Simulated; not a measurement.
# NbLiF6, a composed functional: a self-consistent calculation at fixed positions

Program: an electronic-structure code (development build), plane waves with its own PAW datasets. The cell is a known structure type with other elements put in, at an estimated volume. It was generated, and needn't be a real material.

## Input

Lengths are in Å, energies in eV and positions fractional. Keys for the starting density, mixing and convergence are left out.

```yaml
crystal:
  lattice:
    - [0.0, 5.506747, 0.0]
    - [5.506747, 0.0, 0.0]
    - [2.753373, 2.753373, -4.200979]
  atoms:
    - { symbol: Nb, position: [0.0, 0.0, 0.0] }
    - { symbol: Li, position: [0.5, 0.5, 0.0] }
    - { symbol: F, position: [0.244, 0.244, 0.0] }
    - { symbol: F, position: [0.244, 0.756, 0.0] }
    - { symbol: F, position: [0.756, 0.756, 0.0] }
    - { symbol: F, position: [0.756, 0.244, 0.0] }
    - { symbol: F, position: [0.216, 0.216, 0.568] }
    - { symbol: F, position: [0.784, 0.784, 0.432] }
kpoints:
  mp_grid: { grid: [4, 4, 4], shift: [0.0, 0.0, 0.0] }
magnetization:
  spin_polarized: false
scf:
  occupations: { method: methfessel_paxton, width: 0.0181 }
  lower_state_search: "off"
hamiltonian:
  pseudopotentials: { kind: paw }
  xc: { exchange: pbe, correlation: lda }
basis:
  ecutwfc: 420
```

## Result

- Free energy: -9720.3954 eV per cell, -1215.0494 eV per atom (its zero depends on the PAW datasets)
- Energy extrapolated to zero smearing: -9720.3954 eV per cell
- Valence electrons: 58
- k-points at the start of the run: 13
- Spin: not polarised

Electrons near each atom are the smooth valence density's integral over a sphere (radii in Å: Nb 1.40, Li 1.40, F 0.96). The spheres may overlap, only waves up to 11 Å⁻¹ are summed, and the values aren't ionic charges.

| Atom | Electrons |
|---|---|
| Nb 1 | 12.71 |
| Li 2 | 3.11 |
| F 3 | 6.77 |
| F 4 | 6.77 |
| F 5 | 6.77 |
| F 6 | 6.77 |
| F 7 | 6.79 |
| F 8 | 6.79 |

Long-wave Fourier components of the smooth valence density, as its integral over the cell times exp(-iG·r), in electrons:

| h k l | d, Å | Re | Im |
|---|---|---|---|
| 0 1 0 | 4.606 | 10.5 | 0.00 |
| 1 0 0 | 4.606 | 10.5 | 0.00 |
| 0 1 1 | 4.606 | 10.5 | 0.00 |
| 1 0 1 | 4.606 | 10.5 | 0.00 |
| 0 0 1 | 4.201 | 24.3 | 0.00 |
| 1 1 1 | 3.894 | 22.4 | 0.00 |
| 1 -1 0 | 3.894 | 22.4 | 0.00 |
| 1 1 0 | 2.856 | -1.68 | 0.00 |
| 1 1 2 | 2.856 | -1.68 | 0.00 |
| 1 -1 1 | 2.856 | -1.68 | 0.00 |
| 1 -1 -1 | 2.856 | -1.68 | 0.00 |
| 0 2 1 | 2.753 | -2.72 | 0.00 |
| 2 0 1 | 2.753 | -2.72 | 0.00 |
| 0 1 -1 | 2.496 | -1.50 | 0.00 |

This state isn't known to be the ground state.
